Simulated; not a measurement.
# Pd6V2, r2SCAN with spin-orbit coupling: a self-consistent calculation at fixed positions

Program: an electronic-structure code (development build), plane waves with its own PAW datasets. The cell matches entry 2311010 of the Crystallography Open Database, at 1.005 times its volume per atom.

## Input

Lengths are in Å, energies in eV and positions fractional. Keys for the starting density, mixing and convergence are left out.

```yaml
crystal:
  lattice:
    - [3.85319, 3.85319, 0.0]
    - [-3.85319, 3.85319, 0.0]
    - [1.926595, 1.926595, -3.882738]
  atoms:
    - { symbol: Pd, position: [0.0, 0.5, 0.0], spin: 1, spin_axis: [0.40617, 0.40617, -0.81857] }
    - { symbol: Pd, position: [0.5, 0.0, 0.0], spin: -1, spin_axis: [0.40617, 0.40617, -0.81857] }
    - { symbol: Pd, position: [0.0, 0.75, 0.5], spin: 1, spin_axis: [0.40617, 0.40617, -0.81857] }
    - { symbol: Pd, position: [0.5, 0.25, 0.5], spin: -1, spin_axis: [0.40617, 0.40617, -0.81857] }
    - { symbol: Pd, position: [0.0, 0.25, 0.5], spin: 1, spin_axis: [0.40617, 0.40617, -0.81857] }
    - { symbol: Pd, position: [0.5, 0.75, 0.5], spin: -1, spin_axis: [0.40617, 0.40617, -0.81857] }
    - { symbol: V, position: [0.0, 0.0, 0.0], spin: 2, spin_axis: [0.40617, 0.40617, -0.81857] }
    - { symbol: V, position: [0.5, 0.5, 0.0], spin: -2, spin_axis: [0.40617, 0.40617, -0.81857] }
kpoints:
  mp_grid: { grid: [4, 4, 5], shift: [0.5, 0.0, 0.5] }
magnetization:
  noncollinear: true
  spin_orbit: true
scf:
  occupations: { method: cold, width: 0.1172 }
hamiltonian:
  pseudopotentials: { kind: paw_fr }
  xc: r2scan
basis:
  ecutwfc: 500
```

## Result

- Free energy: -47705.4620 eV per cell, -5963.1827 eV per atom (its zero depends on the PAW datasets)
- Energy extrapolated to zero smearing: -47705.4634 eV per cell
- Valence electrons: 134
- k-points at the start of the run: 30
- Spin: spinor wavefunctions
- Total spin moment of the cell: about (0.0, 0.0, 0.0) μB

Electrons near each atom are the smooth valence density's integral over a sphere (radii in Å: Pd 1.40, V 1.40). The spheres may overlap, only waves up to 11 Å⁻¹ are summed, and the values aren't ionic charges. The spin moments are the program's own, under a smooth weight round each atom that overlaps its neighbours', so an atom can show some of a neighbour's spin and they needn't add up to the total.

| Atom | Electrons | Spin moment (x, y, z), μB |
|---|---|---|
| Pd 1 | 17.52 | -0.03, -0.03, 0.05 |
| Pd 2 | 17.52 | 0.03, 0.03, -0.05 |
| Pd 3 | 17.51 | 0.00, 0.00, 0.00 |
| Pd 4 | 17.51 | 0.00, 0.00, 0.00 |
| Pd 5 | 17.51 | 0.00, 0.00, 0.00 |
| Pd 6 | 17.51 | 0.00, 0.00, 0.00 |
| V 7 | 12.07 | 0.60, 0.60, -1.20 |
| V 8 | 12.07 | -0.60, -0.60, 1.20 |

Long-wave Fourier components of the smooth valence density, as the integral over the cell of the density times exp(-iG·r), in electrons:

| h k l | d, Å | Re | Im |
|---|---|---|---|
| 0 0 1 | 3.883 | -8.16 | 0.00 |
| 1 1 0 | 3.452 | -7.58 | 0.00 |
| 1 1 1 | 3.452 | -7.59 | 0.00 |
| 1 -1 0 | 3.452 | -7.58 | 0.00 |
| 1 -1 1 | 3.452 | -7.59 | 0.00 |
| 0 2 0 | 2.725 | -6.03 | 0.00 |
| 2 0 1 | 2.725 | -6.08 | 0.00 |
| 0 2 1 | 2.230 | 64.4 | 0.00 |
| 0 2 -1 | 2.230 | 64.4 | 0.00 |
| 2 0 0 | 2.230 | 64.3 | 0.00 |
| 2 0 2 | 2.230 | 64.3 | 0.00 |
| 1 1 -1 | 2.149 | -4.16 | 0.00 |
| 1 -1 -1 | 2.149 | -4.16 | 0.00 |
| 1 1 2 | 2.149 | -4.16 | 0.00 |

This state isn't known to be the ground state.
